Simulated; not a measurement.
# CO6Sr2Er, a composed functional: a self-consistent calculation at fixed positions

Program: an electronic-structure code (development build), plane waves with its own PAW datasets. The cell is a known structure type with other elements put in, at an estimated volume. It was generated, and needn't be a real material.

## Input

Lengths are in Å, energies in eV and positions fractional. Keys for the starting density, mixing and convergence are left out.

```yaml
crystal:
  lattice:
    - [0.0, 4.014709, 4.014709]
    - [4.014709, 0.0, 4.014709]
    - [4.014709, 4.014709, 0.0]
  atoms:
    - { symbol: C, position: [0.0, 0.0, 0.0] }
    - { symbol: O, position: [0.75, 0.25, 0.25] }
    - { symbol: O, position: [0.25, 0.75, 0.25] }
    - { symbol: O, position: [0.25, 0.75, 0.75] }
    - { symbol: O, position: [0.75, 0.25, 0.75] }
    - { symbol: O, position: [0.25, 0.25, 0.75] }
    - { symbol: O, position: [0.75, 0.75, 0.25] }
    - { symbol: Sr, position: [0.25, 0.25, 0.25] }
    - { symbol: Sr, position: [0.75, 0.75, 0.75] }
    - { symbol: Er, position: [0.5, 0.5, 0.5] }
kpoints:
  mp_grid: { grid: [4, 4, 4], shift: [0.0, 0.0, 0.0] }
magnetization:
  spin_polarized: false
scf:
  occupations: { method: fermi_dirac, width: 0.097 }
  lower_state_search: "off"
hamiltonian:
  pseudopotentials: { kind: paw }
  xc: { exchange: { pbe: 0.41, b88: 0.59 }, correlation: pbe }
basis:
  ecutwfc: 420
```

## Result

- Free energy: -22867.8581 eV per cell, -2286.7858 eV per atom (its zero depends on the PAW datasets)
- Energy extrapolated to zero smearing: -22867.6332 eV per cell
- Valence electrons: 82
- k-points at the start of the run: 8
- Spin: not polarised

Electrons near each atom are the smooth valence density's integral over a sphere (radii in Å: C 1.06, O 0.95, Sr 1.40, Er 1.40). The spheres may overlap, only waves up to 11 Å⁻¹ are summed, and the values aren't ionic charges.

| Atom | Electrons |
|---|---|
| C 1 | 2.95 |
| O 2 | 5.58 |
| O 3 | 5.58 |
| O 4 | 5.58 |
| O 5 | 5.58 |
| O 6 | 5.58 |
| O 7 | 5.58 |
| Sr 8 | 7.99 |
| Sr 9 | 7.99 |
| Er 10 | 21.20 |

Long-wave Fourier components of the smooth valence density, as its integral over the cell times exp(-iG·r), in electrons:

| h k l | d, Å | Re | Im |
|---|---|---|---|
| 0 0 1 | 4.636 | -15.0 | 0.00 |
| 0 1 0 | 4.636 | -15.0 | 0.00 |
| 1 0 0 | 4.636 | -15.0 | 0.00 |
| 1 1 1 | 4.636 | -15.0 | 0.00 |
| 0 1 1 | 4.015 | 17.5 | 0.00 |
| 1 0 1 | 4.015 | 17.5 | 0.00 |
| 1 1 0 | 4.015 | 17.5 | 0.00 |
| 1 2 1 | 2.839 | 15.7 | 0.00 |
| 2 1 1 | 2.839 | 15.7 | 0.00 |
| 0 1 -1 | 2.839 | 15.7 | 0.00 |
| 1 0 -1 | 2.839 | 15.7 | 0.00 |
| 1 1 2 | 2.839 | 15.7 | 0.00 |
| 1 -1 0 | 2.839 | 15.7 | 0.00 |
| 0 1 2 | 2.421 | -10.8 | 0.00 |

This state isn't known to be the ground state.
